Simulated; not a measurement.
# Nb2I4Se4, a composed functional: a self-consistent calculation at fixed positions

Program: an electronic-structure code (development build), plane waves with its own PAW datasets. The cell is a known structure type with other elements put in, then strained and with its atoms displaced. It was generated, and needn't be a real material.

## Input

Lengths are in Å, energies in eV and positions fractional. Keys for the starting density, mixing and convergence are left out.

```yaml
crystal:
  lattice:
    - [7.155993, 0.207545, 0.056883]
    - [-3.381318, 5.790214, 0.164559]
    - [-2.807451, 1.803883, 6.851292]
  atoms:
    - { symbol: Nb, position: [0.258393, 0.14231, 0.997629] }
    - { symbol: Nb, position: [0.74422, 0.867307, 0.998077] }
    - { symbol: I, position: [0.64789, 0.238438, 0.220279] }
    - { symbol: I, position: [0.343491, 0.760523, 0.773779] }
    - { symbol: I, position: [0.516415, 0.347409, 0.772937] }
    - { symbol: I, position: [0.481329, 0.639743, 0.235277] }
    - { symbol: Se, position: [0.03769, 0.785455, 0.133036] }
    - { symbol: Se, position: [0.9628, 0.217663, 0.871894] }
    - { symbol: Se, position: [0.102941, 0.17668, 0.324869] }
    - { symbol: Se, position: [0.911246, 0.823099, 0.675868] }
kpoints:
  mp_grid: { grid: [3, 3, 3], shift: [0.5, 0.5, 0.0] }
magnetization:
  spin_polarized: false
scf:
  occupations: { method: fermi_dirac }
  lower_state_search: "off"
hamiltonian:
  pseudopotentials: { kind: paw }
  xc:
    exchange: { pbe: { weight: 1.0, kappa: 0.877, mu: 0.1804 } }
    correlation: pbe
basis:
  ecutwfc: 420
```

## Result

- Free energy: -60757.6264 eV per cell, -6075.7626 eV per atom (its zero depends on the PAW datasets)
- Energy extrapolated to zero smearing: -60757.4921 eV per cell
- Valence electrons: 158
- k-points at the start of the run: 14
- Spin: not polarised

Electrons near each atom are the smooth valence density's integral over a sphere (radii in Å: Nb 1.40, I 1.40, Se 1.40). The spheres may overlap, only waves up to 11 Å⁻¹ are summed, and the values aren't ionic charges.

| Atom | Electrons |
|---|---|
| Nb 1 | 11.98 |
| Nb 2 | 11.95 |
| I 3 | 15.16 |
| I 4 | 15.14 |
| I 5 | 15.22 |
| I 6 | 15.17 |
| Se 7 | 15.62 |
| Se 8 | 15.72 |
| Se 9 | 14.70 |
| Se 10 | 14.68 |

Long-wave Fourier components of the smooth valence density, as its integral over the cell times exp(-iG·r), in electrons:

| h k l | d, Å | Re | Im |
|---|---|---|---|
| 0 0 1 | 6.809 | 37.6 | 0.02 |
| 1 0 0 | 6.164 | 4.45 | -1.76 |
| 0 1 0 | 5.626 | 16.8 | -1.15 |
| 1 -1 -1 | 5.573 | 0.07 | 1.82 |
| 1 -1 0 | 5.315 | 29.1 | -1.83 |
| 0 1 1 | 5.147 | 2.05 | -1.08 |
| 1 0 -1 | 5.093 | 0.50 | -0.05 |
| 1 0 1 | 4.179 | 1.77 | 1.76 |
| 0 1 -1 | 3.818 | 15.0 | -2.27 |
| 1 -1 -2 | 3.723 | 39.9 | 0.40 |
| 2 -1 -1 | 3.551 | 24.8 | 1.44 |
| 1 1 0 | 3.526 | 28.0 | 1.78 |
| 1 -1 1 | 3.498 | 0.57 | -1.35 |
| 0 0 2 | 3.404 | -42.7 | 0.86 |

This state isn't known to be the ground state.
